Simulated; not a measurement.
# Al2Ag4O7, a composed functional: a self-consistent calculation at fixed positions

Program: an electronic-structure code (development build), plane waves with its own PAW datasets. The cell is a crystal's, with a point defect. It was generated, and needn't be a real material.

## Input

Lengths are in Å, energies in eV and positions fractional. Keys for the starting density, mixing and convergence are left out.

```yaml
crystal:
  lattice:
    - [0.001585, 6.145721, -0.005145]
    - [6.121266, 0.001585, 0.000627]
    - [3.060917, 3.077823, -4.947867]
  atoms:
    - { symbol: Al, position: [0.012988, 0.993155, 0.979344] }
    - { symbol: Al, position: [0.727214, 0.230554, 0.513399] }
    - { symbol: Ag, position: [0.920261, 0.590475, 0.790573] }
    - { symbol: Ag, position: [0.392058, 0.60732, 0.271179] }
    - { symbol: Ag, position: [0.422095, 0.63182, 0.682406] }
    - { symbol: Ag, position: [0.3836, 0.132208, 0.294062] }
    - { symbol: O, position: [0.692839, 0.34544, 0.213646] }
    - { symbol: O, position: [0.162928, 0.376619, 0.713864] }
    - { symbol: O, position: [0.096627, 0.354174, 0.268522] }
    - { symbol: O, position: [0.070203, 0.84446, 0.806048] }
    - { symbol: O, position: [0.091435, 0.869942, 0.298698] }
    - { symbol: O, position: [0.608644, 0.373261, 0.786819] }
    - { symbol: O, position: [0.623064, 0.875911, 0.709652] }
kpoints:
  mp_grid: { grid: [4, 4, 4], shift: [0.5, 0.0, 0.0] }
magnetization:
  spin_polarized: false
scf:
  occupations: { method: fermi_dirac }
  lower_state_search: "off"
hamiltonian:
  pseudopotentials: { kind: paw }
  xc: { exchange: r2scan, correlation: pbe }
basis:
  ecutwfc: 500
```

## Result

- Free energy: -35463.6925 eV per cell, -2727.9763 eV per atom (its zero depends on the PAW datasets)
- Energy extrapolated to zero smearing: -35463.5328 eV per cell
- Valence electrons: 124
- k-points at the start of the run: 32
- Spin: not polarised

Electrons near each atom are the smooth valence density's integral over a sphere (radii in Å: Al 1.40, Ag 1.40, O 0.95). The spheres may overlap, only waves up to 11 Å⁻¹ are summed, and the values aren't ionic charges.

| Atom | Electrons |
|---|---|
| Al 1 | 2.58 |
| Al 2 | 2.73 |
| Ag 3 | 18.39 |
| Ag 4 | 17.90 |
| Ag 5 | 18.18 |
| Ag 6 | 18.03 |
| O 7 | 5.70 |
| O 8 | 5.68 |
| O 9 | 5.55 |
| O 10 | 5.81 |
| O 11 | 5.46 |
| O 12 | 5.56 |
| O 13 | 5.63 |

Long-wave Fourier components of the smooth valence density, as its integral over the cell times exp(-iG·r), in electrons:

| h k l | d, Å | Re | Im |
|---|---|---|---|
| 1 0 1 | 5.224 | -7.82 | 27.7 |
| 1 0 0 | 5.216 | -16.7 | -20.4 |
| 0 1 0 | 5.206 | -28.2 | 13.2 |
| 0 1 1 | 5.205 | -26.6 | -19.4 |
| 0 0 1 | 4.946 | -9.69 | 4.04 |
| 1 1 1 | 4.338 | -3.09 | -5.71 |
| 1 -1 0 | 4.336 | -0.37 | -3.36 |
| 1 1 2 | 3.263 | -6.58 | -11.4 |
| 1 -1 1 | 3.263 | -6.95 | -13.1 |
| 1 1 0 | 3.260 | 4.37 | 0.49 |
| 1 -1 -1 | 3.258 | 0.77 | -9.85 |
| 2 0 1 | 3.073 | 8.59 | 4.69 |
| 0 2 1 | 3.061 | -4.80 | 11.2 |
| 1 0 2 | 2.907 | 13.4 | 25.0 |

This state isn't known to be the ground state.
